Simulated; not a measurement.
# Hf2Hg, r2SCAN: a self-consistent calculation at fixed positions

Program: an electronic-structure code (development build), plane waves with its own PAW datasets. The cell is a known structure type with other elements put in, at an estimated volume. It was generated, and needn't be a real material.

## Input

Lengths are in Å, energies in eV and positions fractional. Keys for the starting density, mixing and convergence are left out.

```yaml
crystal:
  lattice:
    - [0.0, 3.373636, 0.0]
    - [3.373636, 0.0, 0.0]
    - [1.686818, 1.686818, -6.05921]
  atoms:
    - { symbol: Hf, position: [0.34, 0.34, 0.32] }
    - { symbol: Hf, position: [0.66, 0.66, 0.68] }
    - { symbol: Hg, position: [0.0, 0.0, 0.0] }
kpoints:
  mp_grid: { grid: [6, 6, 3], shift: [0.5, 0.5, 0.0] }
magnetization:
  spin_polarized: false
scf:
  occupations: { method: gaussian, width: 0.1362 }
  lower_state_search: "off"
hamiltonian:
  pseudopotentials: { kind: paw }
  xc: r2scan
basis:
  ecutwfc: 500
```

## Result

- Free energy: -45294.2359 eV per cell, -15098.0786 eV per atom (its zero depends on the PAW datasets)
- Energy extrapolated to zero smearing: -45294.2204 eV per cell
- Valence electrons: 72
- k-points at the start of the run: 33
- Spin: not polarised

Electrons near each atom are the smooth valence density's integral over a sphere (radii in Å: Hf 1.40, Hg 1.40). The spheres may overlap, only waves up to 11 Å⁻¹ are summed, and the values aren't ionic charges.

| Atom | Electrons |
|---|---|
| Hf 1 | 23.76 |
| Hf 2 | 23.76 |
| Hg 3 | 18.76 |

Long-wave Fourier components of the smooth valence density, as its integral over the cell times exp(-iG·r), in electrons:

| h k l | d, Å | Re | Im |
|---|---|---|---|
| 0 0 1 | 6.059 | -2.16 | 0.00 |
| 0 1 0 | 3.250 | -6.14 | 0.00 |
| 0 1 1 | 3.250 | -6.14 | 0.00 |
| 1 0 0 | 3.250 | -6.14 | 0.00 |
| 1 0 1 | 3.250 | -6.14 | 0.00 |
| 0 0 2 | 3.030 | -9.46 | 0.00 |
| 0 1 2 | 2.589 | 41.7 | 0.00 |
| 0 1 -1 | 2.589 | 41.7 | 0.00 |
| 1 0 2 | 2.589 | 41.7 | 0.00 |
| 1 0 -1 | 2.589 | 41.7 | 0.00 |
| 1 1 1 | 2.385 | 38.8 | 0.00 |
| 1 -1 0 | 2.385 | 38.8 | 0.00 |
| 1 1 0 | 2.220 | -2.50 | 0.00 |
| 1 1 2 | 2.220 | -2.50 | 0.00 |

This state isn't known to be the ground state.
